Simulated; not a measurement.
# Pb4Te4, a composed functional: a self-consistent calculation at fixed positions

Program: an electronic-structure code (development build), plane waves with its own PAW datasets. The cell is strained, with displaced atoms. It was generated, and needn't be a real material.

## Input

Lengths are in Å, energies in eV and positions fractional. Keys for the starting density, mixing and convergence are left out.

```yaml
crystal:
  lattice:
    - [-3.152003, 6.357389, 3.124228]
    - [3.138332, -3.217188, 6.311772]
    - [3.166719, 3.197957, -0.023809]
  atoms:
    - { symbol: Pb, position: [0.012448, 0.017908, 0.021042] }
    - { symbol: Pb, position: [0.008128, 0.528417, 0.508098] }
    - { symbol: Pb, position: [0.476678, 0.726826, 0.805637] }
    - { symbol: Pb, position: [0.465489, 0.230554, 0.327256] }
    - { symbol: Te, position: [0.260891, 0.389563, 0.847971] }
    - { symbol: Te, position: [0.223679, 0.906446, 0.438687] }
    - { symbol: Te, position: [0.763806, 0.123851, 0.622471] }
    - { symbol: Te, position: [0.784697, 0.589288, 0.142019] }
kpoints:
  mp_grid: { grid: [2, 1, 3], shift: [0, 0, 0] }
magnetization:
  spin_polarized: false
scf:
  occupations: { method: fermi_dirac, width: 0.0325 }
hamiltonian:
  pseudopotentials: { kind: paw }
  xc: { exchange: pbesol, correlation: pbesol, exx: { coeff: 0.384 } }
basis:
  ecutwfc: 420
```

## Result

The hybrid ran on the mesh above. Its free energy and density were then corrected to a 3×3×4 mesh, by adding the change that a PBEsol run showed between the two meshes.

- Free energy: -75046.9789 eV per cell, -9380.8724 eV per atom (its zero depends on the PAW datasets)
- Valence electrons: 120
- k-points at the start of the run: 4
- Spin: not polarised

Electrons near each atom are the smooth valence density's integral over a sphere (radii in Å: Pb 1.40, Te 1.40). The spheres may overlap, only waves up to 11 Å⁻¹ are summed, and the values aren't ionic charges.

| Atom | Electrons |
|---|---|
| Pb 1 | 11.95 |
| Pb 2 | 11.98 |
| Pb 3 | 11.86 |
| Pb 4 | 11.98 |
| Te 5 | 14.25 |
| Te 6 | 14.24 |
| Te 7 | 14.12 |
| Te 8 | 14.17 |

Long-wave Fourier components of the smooth valence density, as its integral over the cell times exp(-iG·r), in electrons:

| h k l | d, Å | Re | Im |
|---|---|---|---|
| 0 1 0 | 7.620 | -1.18 | -3.00 |
| 1 0 0 | 7.287 | 6.15 | -6.03 |
| 1 -1 0 | 5.818 | 0.83 | -5.92 |
| 1 1 0 | 4.847 | 1.62 | 0.58 |
| 1 0 1 | 4.302 | 5.19 | -1.06 |
| 0 0 1 | 4.298 | -6.61 | 4.02 |
| 1 -1 1 | 3.858 | -7.40 | 7.85 |
| 0 2 0 | 3.810 | 11.3 | -9.89 |
| 0 1 1 | 3.809 | -6.74 | 2.71 |
| 0 1 -1 | 3.681 | -9.92 | 5.48 |
| 1 -2 0 | 3.659 | -4.81 | 3.24 |
| 1 1 1 | 3.644 | -8.21 | -0.79 |
| 2 0 0 | 3.644 | -7.82 | 8.40 |
| 2 -1 0 | 3.546 | -2.71 | -11.3 |

This state isn't known to be the ground state.
